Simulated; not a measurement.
# Ba2Ti2O6, r2SCAN: a self-consistent calculation at fixed positions

Program: an electronic-structure code (development build), plane waves with its own PAW datasets. The cell matches entry 9014627 of the Crystallography Open Database, at 0.993 times its volume per atom.

## Input

Lengths are in Å, energies in eV and positions fractional. Keys for the starting density, mixing and convergence are left out.

```yaml
crystal:
  lattice:
    - [-3.97179519, 2.82922807, 2.83890661]
    - [0.0, -2.82922807, 2.83890661]
    - [-3.97179519, -2.82922807, -2.83890661]
  atoms:
    - { symbol: Ba, position: [0.0, 0.0, 0.0] }
    - { symbol: Ba, position: [0.5, 0.0, 0.5] }
    - { symbol: Ti, position: [0.00715, 0.5143, 0.49285] }
    - { symbol: Ti, position: [0.50715, 0.5143, 0.99285] }
    - { symbol: O, position: [0.2445, 0.489, 0.7555] }
    - { symbol: O, position: [0.7445, 0.489, 0.2555] }
    - { symbol: O, position: [0.002215, 0.99223, 0.497785] }
    - { symbol: O, position: [0.502215, 0.99223, 0.997785] }
    - { symbol: O, position: [0.246115, 0.50443, 0.253885] }
    - { symbol: O, position: [0.746115, 0.50443, 0.753885] }
kpoints:
  mp_grid: { grid: [3, 5, 3], shift: [0.5, 0.0, 0.5] }
magnetization:
  spin_polarized: true
scf:
  occupations: { method: fermi_dirac }
hamiltonian:
  pseudopotentials: { kind: paw }
  xc: r2scan
basis:
  ecutwfc: 500
```

## Result

- Free energy: -20367.6028 eV per cell, -2036.7603 eV per atom (its zero depends on the PAW datasets)
- Energy extrapolated to zero smearing: -20367.6028 eV per cell
- Valence electrons: 80
- k-points at the start of the run: 16
- Spin: collinear, with every site's spin moment under 0.01 μB

Electrons near each atom are the smooth valence density's integral over a sphere (radii in Å: Ba 1.40, Ti 1.40, O 0.95). The spheres may overlap, only waves up to 11 Å⁻¹ are summed, and the values aren't ionic charges.

| Atom | Electrons |
|---|---|
| Ba 1 | 7.44 |
| Ba 2 | 7.44 |
| Ti 3 | 11.73 |
| Ti 4 | 11.73 |
| O 5 | 5.75 |
| O 6 | 5.75 |
| O 7 | 5.75 |
| O 8 | 5.75 |
| O 9 | 5.75 |
| O 10 | 5.75 |

Long-wave Fourier components of the smooth valence density, as its integral over the cell times exp(-iG·r), in electrons:

| h k l | d, Å | Re | Im |
|---|---|---|---|
| 1 0 -1 | 4.008 | -17.0 | 1.65 |
| 0 1 0 | 4.008 | -17.0 | 1.65 |
| 1 0 1 | 3.972 | -17.0 | 0.00 |
| 1 1 -1 | 2.839 | 10.7 | -1.67 |
| 1 -1 -1 | 2.829 | 11.0 | 0.00 |
| 1 1 1 | 2.821 | 10.9 | -2.53 |
| 2 0 0 | 2.821 | 10.9 | -2.53 |
| 0 0 2 | 2.821 | 10.9 | 2.53 |
| 1 -1 1 | 2.821 | 10.9 | 2.53 |
| 2 1 0 | 2.310 | 14.3 | 3.39 |
| 0 1 -2 | 2.310 | 14.3 | 3.39 |
| 0 1 2 | 2.304 | 14.1 | 0.00 |
| 2 -1 0 | 2.304 | 14.1 | 0.00 |
| 2 0 -2 | 2.004 | 29.5 | -0.56 |

This state isn't known to be the ground state.
